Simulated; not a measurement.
# LuO6IrBa2, HSE06: a self-consistent calculation at fixed positions

Program: an electronic-structure code (development build), plane waves with its own PAW datasets. The cell is a known structure type with other elements put in, at an estimated volume. It was generated, and needn't be a real material.

## Input

Lengths are in Å, energies in eV and positions fractional. Keys for the starting density, mixing and convergence are left out.

```yaml
crystal:
  lattice:
    - [0.0, 4.184339, 4.184339]
    - [4.184339, 0.0, 4.184339]
    - [4.184339, 4.184339, 0.0]
  atoms:
    - { symbol: Lu, position: [0.0, 0.0, 0.0] }
    - { symbol: O, position: [0.7369, 0.2631, 0.2631] }
    - { symbol: O, position: [0.2631, 0.7369, 0.2631] }
    - { symbol: O, position: [0.2631, 0.7369, 0.7369] }
    - { symbol: O, position: [0.7369, 0.2631, 0.7369] }
    - { symbol: O, position: [0.2631, 0.2631, 0.7369] }
    - { symbol: O, position: [0.7369, 0.7369, 0.2631] }
    - { symbol: Ir, position: [0.5, 0.5, 0.5] }
    - { symbol: Ba, position: [0.25, 0.25, 0.25] }
    - { symbol: Ba, position: [0.75, 0.75, 0.75] }
kpoints:
  mp_grid: { grid: [2, 2, 2], shift: [0, 0, 0] }
magnetization:
  spin_polarized: false
scf:
  occupations: { method: cold, width: 0.1237 }
hamiltonian:
  pseudopotentials: { kind: paw }
  xc: hse06
basis:
  ecutwfc: 420
```

## Result

The hybrid ran on the mesh above. Its free energy and density were then corrected to a 4×4×4 mesh, by adding the change that a PBE run showed between the two meshes.

- Free energy: -41989.0649 eV per cell, -4198.9065 eV per atom (its zero depends on the PAW datasets)
- Valence electrons: 98
- k-points at the start of the run: 3
- Spin: not polarised

Electrons near each atom are the smooth valence density's integral over a sphere (radii in Å: Lu 1.40, O 0.95, Ir 1.40, Ba 1.40). The spheres may overlap, only waves up to 11 Å⁻¹ are summed, and the values aren't ionic charges.

| Atom | Electrons |
|---|---|
| Lu 1 | 23.16 |
| O 2 | 5.71 |
| O 3 | 5.71 |
| O 4 | 5.71 |
| O 5 | 5.71 |
| O 6 | 5.71 |
| O 7 | 5.71 |
| Ir 8 | 16.50 |
| Ba 9 | 7.34 |
| Ba 10 | 7.34 |

Long-wave Fourier components of the smooth valence density, as its integral over the cell times exp(-iG·r), in electrons:

| h k l | d, Å | Re | Im |
|---|---|---|---|
| 0 0 1 | 4.832 | 5.02 | 0.00 |
| 0 1 0 | 4.832 | 5.02 | 0.00 |
| 1 0 0 | 4.832 | 5.02 | 0.00 |
| 1 1 1 | 4.832 | 5.02 | 0.00 |
| 0 1 1 | 4.184 | 32.2 | 0.00 |
| 1 0 1 | 4.184 | 32.2 | 0.00 |
| 1 1 0 | 4.184 | 32.2 | 0.00 |
| 0 1 -1 | 2.959 | 24.5 | 0.00 |
| 1 0 -1 | 2.959 | 24.5 | 0.00 |
| 1 1 2 | 2.959 | 24.5 | 0.00 |
| 1 -1 0 | 2.959 | 24.5 | 0.00 |
| 1 2 1 | 2.959 | 24.5 | 0.00 |
| 2 1 1 | 2.959 | 24.5 | 0.00 |
| 0 1 2 | 2.523 | 8.01 | 0.00 |

This state isn't known to be the ground state.
